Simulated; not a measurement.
# Ge8Th4Ru8, r2SCAN: a self-consistent calculation at fixed positions

Program: an electronic-structure code (development build), plane waves with its own PAW datasets. The cell is disordered. It was generated, and needn't be a real material.

## Input

Lengths are in Å, energies in eV and positions fractional. Keys for the starting density, mixing and convergence are left out.

```yaml
crystal:
  lattice:
    - [8.180733, 1.4105, -0.764505]
    - [1.269483, 7.220044, -1.255873]
    - [-1.655035, 1.301261, 6.520833]
  atoms:
    - { symbol: Ge, position: [0.077726, 0.034865, 0.209374] }
    - { symbol: Ge, position: [0.937672, 0.455643, 0.50779] }
    - { symbol: Ge, position: [0.009239, 0.305984, 0.995847] }
    - { symbol: Ge, position: [0.552467, 0.46008, 0.412614] }
    - { symbol: Ge, position: [0.830454, 0.216945, 0.52732] }
    - { symbol: Ge, position: [0.341845, 0.003808, 0.453092] }
    - { symbol: Ge, position: [0.590674, 0.728039, 0.579971] }
    - { symbol: Ge, position: [0.854222, 0.621143, 0.851274] }
    - { symbol: Th, position: [0.236834, 0.66474, 0.100144] }
    - { symbol: Th, position: [0.176821, 0.990877, 0.750265] }
    - { symbol: Th, position: [0.616866, 0.750995, 0.181744] }
    - { symbol: Th, position: [0.579787, 0.440246, 0.83269] }
    - { symbol: Ru, position: [0.883308, 0.866546, 0.499321] }
    - { symbol: Ru, position: [0.872881, 0.947286, 0.872715] }
    - { symbol: Ru, position: [0.75903, 0.128337, 0.175244] }
    - { symbol: Ru, position: [0.508553, 0.079699, 0.875599] }
    - { symbol: Ru, position: [0.324841, 0.247919, 0.200356] }
    - { symbol: Ru, position: [0.179867, 0.555362, 0.474749] }
    - { symbol: Ru, position: [0.586109, 0.1261, 0.545499] }
    - { symbol: Ru, position: [0.20796, 0.373449, 0.81055] }
kpoints:
  mp_grid: { grid: [3, 3, 3], shift: [0.0, 0.5, 0.5] }
magnetization:
  spin_polarized: false
scf:
  occupations: { method: methfessel_paxton, width: 0.0112 }
  lower_state_search: "off"
hamiltonian:
  pseudopotentials: { kind: paw }
  xc: r2scan
basis:
  ecutwfc: 500
```

## Result

- Free energy: -134519.0060 eV per cell, -6725.9503 eV per atom (its zero depends on the PAW datasets)
- Energy extrapolated to zero smearing: -134519.0060 eV per cell
- Valence electrons: 288
- k-points at the start of the run: 14
- Spin: not polarised

Electrons near each atom are the smooth valence density's integral over a sphere (radii in Å: Ge 1.40, Th 1.40, Ru 1.40). The spheres may overlap, only waves up to 11 Å⁻¹ are summed, and the values aren't ionic charges.

| Atom | Electrons |
|---|---|
| Ge 1 | 13.40 |
| Ge 2 | 13.28 |
| Ge 3 | 13.35 |
| Ge 4 | 13.50 |
| Ge 5 | 13.75 |
| Ge 6 | 13.54 |
| Ge 7 | 13.50 |
| Ge 8 | 13.32 |
| Th 9 | 8.78 |
| Th 10 | 8.72 |
| Th 11 | 8.67 |
| Th 12 | 8.69 |
| Ru 13 | 15.21 |
| Ru 14 | 15.28 |
| Ru 15 | 15.25 |
| Ru 16 | 15.25 |
| Ru 17 | 15.20 |
| Ru 18 | 15.05 |
| Ru 19 | 15.44 |
| Ru 20 | 15.41 |

Long-wave Fourier components of the smooth valence density, as the integral over the cell of the density times exp(-iG·r), in electrons:

| h k l | d, Å | Re | Im |
|---|---|---|---|
| 1 0 0 | 7.445 | 7.88 | 15.6 |
| 0 1 0 | 6.944 | 16.3 | -30.3 |
| 0 0 1 | 6.525 | -26.0 | 9.17 |
| 1 1 0 | 6.332 | -15.8 | 18.1 |
| 1 0 -1 | 5.875 | 28.2 | -17.1 |
| 1 1 -1 | 5.000 | -1.64 | 25.4 |
| 0 1 1 | 4.994 | -0.44 | -19.5 |
| 0 1 -1 | 4.548 | 17.4 | -2.91 |
| 1 -1 0 | 4.359 | 5.62 | 10.7 |
| 1 0 1 | 4.300 | 0.48 | -7.32 |
| 1 1 1 | 4.194 | -13.2 | -24.1 |
| 1 -1 -1 | 4.102 | 14.0 | 12.8 |
| 2 1 0 | 3.916 | 2.39 | 19.2 |
| 2 1 -1 | 3.843 | -0.80 | -17.1 |

This state isn't known to be the ground state.
